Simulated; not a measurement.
# SGd, r2SCAN: a self-consistent calculation at fixed positions

Program: an electronic-structure code (development build), plane waves with its own PAW datasets. The cell is a known structure type with other elements put in, at an estimated volume. It was generated, and needn't be a real material.

## Input

Lengths are in Å, energies in eV and positions fractional. Keys for the starting density, mixing and convergence are left out.

```yaml
crystal:
  lattice:
    - [0.0, 2.859476, 2.859476]
    - [2.859476, 0.0, 2.859476]
    - [2.859476, 2.859476, 0.0]
  atoms:
    - { symbol: S, position: [0.5, 0.5, 0.5] }
    - { symbol: Gd, position: [0.0, 0.0, 0.0] }
kpoints:
  mp_grid: { grid: [5, 5, 5], shift: [0.0, 0.0, 0.0] }
magnetization:
  spin_polarized: false
scf:
  occupations: { method: fermi_dirac }
  lower_state_search: standard
hamiltonian:
  pseudopotentials: { kind: paw }
  xc: r2scan
basis:
  ecutwfc: 500
```

## Result

- Free energy: -10249.1150 eV per cell, -5124.5575 eV per atom (its zero depends on the PAW datasets)
- Energy extrapolated to zero smearing: -10249.0772 eV per cell
- Valence electrons: 24
- k-points at the start of the run: 63 (the crystal's symmetry wasn't imposed)
- Spin: not polarised

Electrons near each atom are the smooth valence density's integral over a sphere (radii in Å: S 1.32, Gd 1.40). The spheres may overlap, only waves up to 11 Å⁻¹ are summed, and the values aren't ionic charges.

| Atom | Electrons |
|---|---|
| S 1 | 5.47 |
| Gd 2 | 15.87 |

Long-wave Fourier components of the smooth valence density, as its integral over the cell times exp(-iG·r), in electrons:

| h k l | d, Å | Re | Im |
|---|---|---|---|
| 0 0 1 | 3.302 | 8.29 | 0.00 |
| 0 1 0 | 3.302 | 8.27 | 0.00 |
| 1 0 0 | 3.302 | 8.29 | 0.00 |
| 1 1 1 | 3.302 | 8.29 | 0.00 |
| 0 1 1 | 2.860 | 12.6 | 0.00 |
| 1 0 1 | 2.860 | 12.6 | 0.00 |
| 1 1 0 | 2.860 | 12.6 | 0.00 |
| 0 1 -1 | 2.022 | 7.60 | 0.00 |
| 1 0 -1 | 2.022 | 7.59 | 0.00 |
| 1 1 2 | 2.022 | 7.59 | 0.00 |
| 1 -1 0 | 2.022 | 7.60 | 0.00 |
| 1 2 1 | 2.022 | 7.60 | 0.00 |
| 2 1 1 | 2.022 | 7.59 | 0.00 |
| 0 1 2 | 1.724 | 4.90 | 0.00 |

This state isn't known to be the ground state.
